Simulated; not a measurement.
# Lu2B8, PBE: a self-consistent calculation at fixed positions

Program: an electronic-structure code (development build), plane waves with its own PAW datasets. The cell is a known structure type with other elements put in, then strained and with its atoms displaced. It was generated, and needn't be a real material.

## Input

Lengths are in Å, energies in eV and positions fractional. Keys for the starting density, mixing and convergence are left out.

```yaml
crystal:
  lattice:
    - [5.275622, 0.00895, 0.081667]
    - [0.00895, 5.255205, 0.060056]
    - [0.052904, 0.038904, 3.353839]
  atoms:
    - { symbol: Lu, position: [0.99458, 0.007349, 0.997492] }
    - { symbol: Lu, position: [0.501634, 0.499212, 0.000218] }
    - { symbol: B, position: [0.362776, 0.855613, 0.49067] }
    - { symbol: B, position: [0.136955, 0.364205, 0.487858] }
    - { symbol: B, position: [0.635622, 0.141836, 0.500327] }
    - { symbol: B, position: [0.858161, 0.632958, 0.476457] }
    - { symbol: B, position: [0.164745, 0.66008, 0.507618] }
    - { symbol: B, position: [0.342271, 0.160646, 0.50677] }
    - { symbol: B, position: [0.832472, 0.338555, 0.492757] }
    - { symbol: B, position: [0.663727, 0.828178, 0.48006] }
kpoints:
  mp_grid: { grid: [4, 4, 5], shift: [0.0, 0.0, 0.5] }
magnetization:
  spin_polarized: true
scf:
  occupations: { method: fermi_dirac, width: 0.0103 }
hamiltonian:
  pseudopotentials: { kind: paw }
  xc: pbe
basis:
  ecutwfc: 420
```

## Result

- Free energy: -30710.9902 eV per cell, -3071.0990 eV per atom (its zero depends on the PAW datasets)
- Energy extrapolated to zero smearing: -30710.9897 eV per cell
- Valence electrons: 74
- k-points at the start of the run: 42
- Spin: collinear, with every site's spin moment under 0.01 μB

Electrons near each atom are the smooth valence density's integral over a sphere (radii in Å: Lu 1.40, B 1.15). The spheres may overlap, only waves up to 11 Å⁻¹ are summed, and the values aren't ionic charges.

| Atom | Electrons |
|---|---|
| Lu 1 | 23.15 |
| Lu 2 | 23.21 |
| B 3 | 3.82 |
| B 4 | 3.80 |
| B 5 | 3.85 |
| B 6 | 3.88 |
| B 7 | 3.83 |
| B 8 | 3.81 |
| B 9 | 3.91 |
| B 10 | 3.83 |

Long-wave Fourier components of the smooth valence density, as the integral over the cell of the density times exp(-iG·r), in electrons:

| h k l | d, Å | Re | Im |
|---|---|---|---|
| 1 0 0 | 5.274 | -0.25 | 1.07 |
| 0 1 0 | 5.254 | -0.39 | -1.05 |
| 1 1 0 | 3.727 | 33.4 | -0.47 |
| 1 -1 0 | 3.717 | 33.2 | 1.15 |
| 0 0 1 | 3.352 | 23.0 | -0.37 |
| 1 0 1 | 2.870 | 0.45 | 0.90 |
| 0 1 1 | 2.856 | 0.43 | -0.48 |
| 0 1 -1 | 2.797 | -0.07 | -1.24 |
| 1 0 -1 | 2.790 | -0.22 | 0.46 |
| 2 0 0 | 2.637 | 28.3 | 0.77 |
| 0 2 0 | 2.627 | 28.2 | -1.42 |
| 1 1 1 | 2.541 | 33.6 | 0.36 |
| 1 -1 1 | 2.496 | 33.4 | 1.23 |
| 1 -1 -1 | 2.482 | 33.1 | 0.87 |

This state isn't known to be the ground state.
